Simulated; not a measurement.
# Al2Au6, a composed functional: a self-consistent calculation at fixed positions

Program: an electronic-structure code (development build), plane waves with its own PAW datasets. The cell is a known structure type with other elements put in, then strained and with its atoms displaced. It was generated, and needn't be a real material.

## Input

Lengths are in Å, energies in eV and positions fractional. Keys for the starting density, mixing and convergence are left out.

```yaml
crystal:
  lattice:
    - [2.841325, 4.709873, -0.009924]
    - [-2.930449, 4.761329, -0.130121]
    - [0.141656, -3.232373, 5.344857]
  atoms:
    - { symbol: Al, position: [0.160965, 0.213246, 0.54525] }
    - { symbol: Al, position: [0.822949, 0.833042, 0.466001] }
    - { symbol: Au, position: [0.39575, 0.064459, 0.243477] }
    - { symbol: Au, position: [0.773162, 0.418687, 0.251326] }
    - { symbol: Au, position: [0.077359, 0.730956, 0.222555] }
    - { symbol: Au, position: [0.586447, 0.952154, 0.82658] }
    - { symbol: Au, position: [0.225364, 0.595758, 0.749825] }
    - { symbol: Au, position: [0.931862, 0.242071, 0.752763] }
kpoints:
  mp_grid: { grid: [2, 2, 2], shift: [0, 0, 0] }
magnetization:
  spin_polarized: false
scf:
  occupations: { method: fermi_dirac }
hamiltonian:
  pseudopotentials: { kind: paw }
  xc: { preset: r2scan0, exx: 0.4 }
basis:
  ecutwfc: 500
```

## Result

The hybrid ran on the mesh above. Its free energy and density were then corrected to a 4×4×4 mesh, by adding the change that an r2SCAN run showed between the two meshes.

- Free energy: -80028.6965 eV per cell, -10003.5871 eV per atom (its zero depends on the PAW datasets)
- Valence electrons: 120
- k-points at the start of the run: 8
- Spin: not polarised

Electrons near each atom are the smooth valence density's integral over a sphere (radii in Å: Al 1.40, Au 1.40). The spheres may overlap, only waves up to 11 Å⁻¹ are summed, and the values aren't ionic charges.

| Atom | Electrons |
|---|---|
| Al 1 | 4.14 |
| Al 2 | 3.61 |
| Au 3 | 18.03 |
| Au 4 | 18.08 |
| Au 5 | 17.99 |
| Au 6 | 17.86 |
| Au 7 | 18.11 |
| Au 8 | 18.14 |

Long-wave Fourier components of the smooth valence density, as its integral over the cell times exp(-iG·r), in electrons:

| h k l | d, Å | Re | Im |
|---|---|---|---|
| 0 0 1 | 5.293 | 7.39 | -1.47 |
| 1 0 0 | 4.699 | 8.33 | -2.11 |
| 0 1 0 | 4.671 | 2.79 | -0.58 |
| 1 1 -1 | 4.572 | 2.23 | -0.59 |
| 0 1 -1 | 4.308 | 1.40 | 2.18 |
| 1 0 -1 | 4.125 | -6.12 | 0.67 |
| 1 1 0 | 4.016 | -6.40 | 0.28 |
| 1 0 1 | 3.113 | -3.02 | 2.62 |
| 1 1 -2 | 3.085 | -2.53 | 11.7 |
| 0 1 1 | 3.026 | 8.89 | 5.08 |
| 1 -1 0 | 2.884 | -37.4 | -0.78 |
| 1 2 -1 | 2.789 | -29.7 | -1.12 |
| 2 1 -1 | 2.748 | -28.5 | -2.55 |
| 0 1 -2 | 2.739 | 2.52 | -5.87 |

This state isn't known to be the ground state.
